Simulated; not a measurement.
# Na2Sb2O6, r2SCAN with spin-orbit coupling: a self-consistent calculation at fixed positions

Program: an electronic-structure code (development build), plane waves with its own PAW datasets. The cell matches entry 9005220 of the Crystallography Open Database, at 1.012 times its volume per atom.

## Input

Lengths are in Å, energies in eV and positions fractional. Keys for the starting density, mixing and convergence are left out.

```yaml
crystal:
  lattice:
    - [2.660689, 4.608449, 0.0]
    - [-2.660689, 4.608449, 0.0]
    - [0.0, -3.072296, 5.331086]
  atoms:
    - { symbol: Na, position: [0.6391, 0.6391, 0.9173] }
    - { symbol: Na, position: [0.3609, 0.3609, 0.0827] }
    - { symbol: Sb, position: [0.83904, 0.83904, 0.51712] }
    - { symbol: Sb, position: [0.16096, 0.16096, 0.48288] }
    - { symbol: O, position: [0.8099, 0.0413, 0.2914] }
    - { symbol: O, position: [0.4402, 0.8099, 0.2914] }
    - { symbol: O, position: [0.0413, 0.4402, 0.2914] }
    - { symbol: O, position: [0.1901, 0.9587, 0.7086] }
    - { symbol: O, position: [0.5598, 0.1901, 0.7086] }
    - { symbol: O, position: [0.9587, 0.5598, 0.7086] }
kpoints:
  mp_grid: { grid: [4, 4, 4], shift: [0.0, 0.0, 0.5] }
magnetization:
  noncollinear: true
  spin_orbit: true
scf:
  occupations: { method: gaussian, width: 0.0223 }
hamiltonian:
  pseudopotentials: { kind: paw_fr }
  xc: r2scan
basis:
  ecutwfc: 500
```

## Result

- Free energy: -19367.2611 eV per cell, -1936.7261 eV per atom (its zero depends on the PAW datasets)
- Energy extrapolated to zero smearing: -19367.2611 eV per cell
- Valence electrons: 84
- k-points at the start of the run: 64 (the crystal's symmetry wasn't imposed)
- Spin: spinor wavefunctions, with every site's spin moment under 0.01 μB

Electrons near each atom are the smooth valence density's integral over a sphere (radii in Å: Na 1.40, Sb 1.40, O 0.95). The spheres may overlap, only waves up to 11 Å⁻¹ are summed, and the values aren't ionic charges.

| Atom | Electrons |
|---|---|
| Na 1 | 8.37 |
| Na 2 | 8.37 |
| Sb 3 | 13.90 |
| Sb 4 | 13.90 |
| O 5 | 5.79 |
| O 6 | 5.79 |
| O 7 | 5.79 |
| O 8 | 5.79 |
| O 9 | 5.79 |
| O 10 | 5.79 |

Long-wave Fourier components of the smooth valence density, as its integral over the cell times exp(-iG·r), in electrons:

| h k l | d, Å | Re | Im |
|---|---|---|---|
| 0 0 1 | 5.331 | -18.7 | 0.00 |
| 0 1 0 | 4.428 | 6.31 | 0.00 |
| 1 0 0 | 4.428 | 6.31 | 0.00 |
| 1 1 -1 | 4.428 | 6.31 | 0.00 |
| 1 1 0 | 3.993 | -15.9 | 0.00 |
| 0 1 -1 | 3.993 | -15.9 | 0.00 |
| 1 0 -1 | 3.993 | -15.9 | 0.00 |
| 0 1 1 | 3.020 | -21.6 | 0.00 |
| 1 0 1 | 3.020 | -21.6 | 0.00 |
| 1 1 -2 | 3.020 | -21.6 | 0.00 |
| 0 0 2 | 2.666 | 0.30 | 0.00 |
| 1 2 -1 | 2.661 | 17.0 | 0.00 |
| 2 1 -1 | 2.661 | 17.0 | 0.00 |
| 1 -1 0 | 2.661 | 17.0 | 0.00 |

This state isn't known to be the ground state.
